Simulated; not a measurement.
# V2TaO3, PBE with spin-orbit coupling: a self-consistent calculation at fixed positions

Program: an electronic-structure code (development build), plane waves with its own PAW datasets. The cell is a known structure type with other elements put in, at an estimated volume. It was generated, and needn't be a real material.

## Input

Lengths are in Å, energies in eV and positions fractional. Keys for the starting density, mixing and convergence are left out.

```yaml
crystal:
  lattice:
    - [2.64424, 4.579957, 0.0]
    - [-2.64424, 4.579957, 0.0]
    - [0.0, 0.0, 3.556133]
  atoms:
    - { symbol: V, position: [0.3333, 0.3334, 0.5], spin: 2, spin_axis: [0.43831, -0.18034, 0.88054] }
    - { symbol: V, position: [0.6666, 0.6667, 0.5], spin: 2, spin_axis: [0.43831, -0.18034, 0.88054] }
    - { symbol: Ta, position: [0.0, 0.0, 0.0] }
    - { symbol: O, position: [0.5, 0.5, 0.0] }
    - { symbol: O, position: [0.5, 0.0, 0.0] }
    - { symbol: O, position: [0.0, 0.5, 0.0] }
kpoints:
  mp_grid: { grid: [4, 4, 5], shift: [0.0, 0.0, 0.0] }
magnetization:
  noncollinear: true
  spin_orbit: true
scf:
  occupations: { method: gaussian, width: 0.0233 }
hamiltonian:
  pseudopotentials: { kind: paw_fr }
  xc: pbe
basis:
  ecutwfc: 420
```

## Result

- Free energy: -17478.7768 eV per cell, -2913.1295 eV per atom (its zero depends on the PAW datasets)
- Energy extrapolated to zero smearing: -17478.7758 eV per cell
- Valence electrons: 57
- k-points at the start of the run: 80
- Spin: spinor wavefunctions
- Total spin moment of the cell: about (3.3, -0.1, 0.0) μB

Electrons near each atom are the smooth valence density's integral over a sphere (radii in Å: V 1.40, Ta 1.40, O 0.95). The spheres may overlap, only waves up to 11 Å⁻¹ are summed, and the values aren't ionic charges. The spin moments are the program's own, under a smooth weight round each atom that overlaps its neighbours', so an atom can show some of a neighbour's spin and they needn't add up to the total.

| Atom | Electrons | Spin moment (x, y, z), μB |
|---|---|---|
| V 1 | 11.71 | 1.76, -0.06, 0.01 |
| V 2 | 11.71 | 1.76, -0.06, 0.01 |
| Ta 3 | 10.50 | -0.39, 0.01, 0.00 |
| O 4 | 5.53 | 0.03, 0.00, 0.00 |
| O 5 | 5.53 | 0.02, 0.00, 0.00 |
| O 6 | 5.52 | 0.02, 0.00, 0.00 |

Long-wave Fourier components of the smooth valence density, as its integral over the cell times exp(-iG·r), in electrons:

| h k l | d, Å | Re | Im |
|---|---|---|---|
| 0 1 0 | 4.580 | -6.37 | 0.00 |
| 1 0 0 | 4.580 | -6.37 | 0.00 |
| 1 1 0 | 4.580 | -6.37 | 0.00 |
| 0 0 1 | 3.556 | 3.50 | 0.00 |
| 0 1 1 | 2.809 | 9.38 | 0.00 |
| 0 1 -1 | 2.809 | 9.37 | 0.00 |
| 1 0 1 | 2.809 | 9.37 | 0.00 |
| 1 0 -1 | 2.809 | 9.38 | 0.00 |
| 1 1 1 | 2.809 | 9.37 | 0.00 |
| 1 1 -1 | 2.809 | 9.37 | 0.00 |
| 1 -1 0 | 2.644 | 16.6 | 0.01 |
| 1 2 0 | 2.644 | 16.5 | 0.00 |
| 2 1 0 | 2.644 | 16.5 | 0.00 |
| 0 2 0 | 2.290 | 8.46 | 0.00 |

A later search on this cell and these settings reached a state 9.0 meV per atom lower, so the state above isn't the ground state.
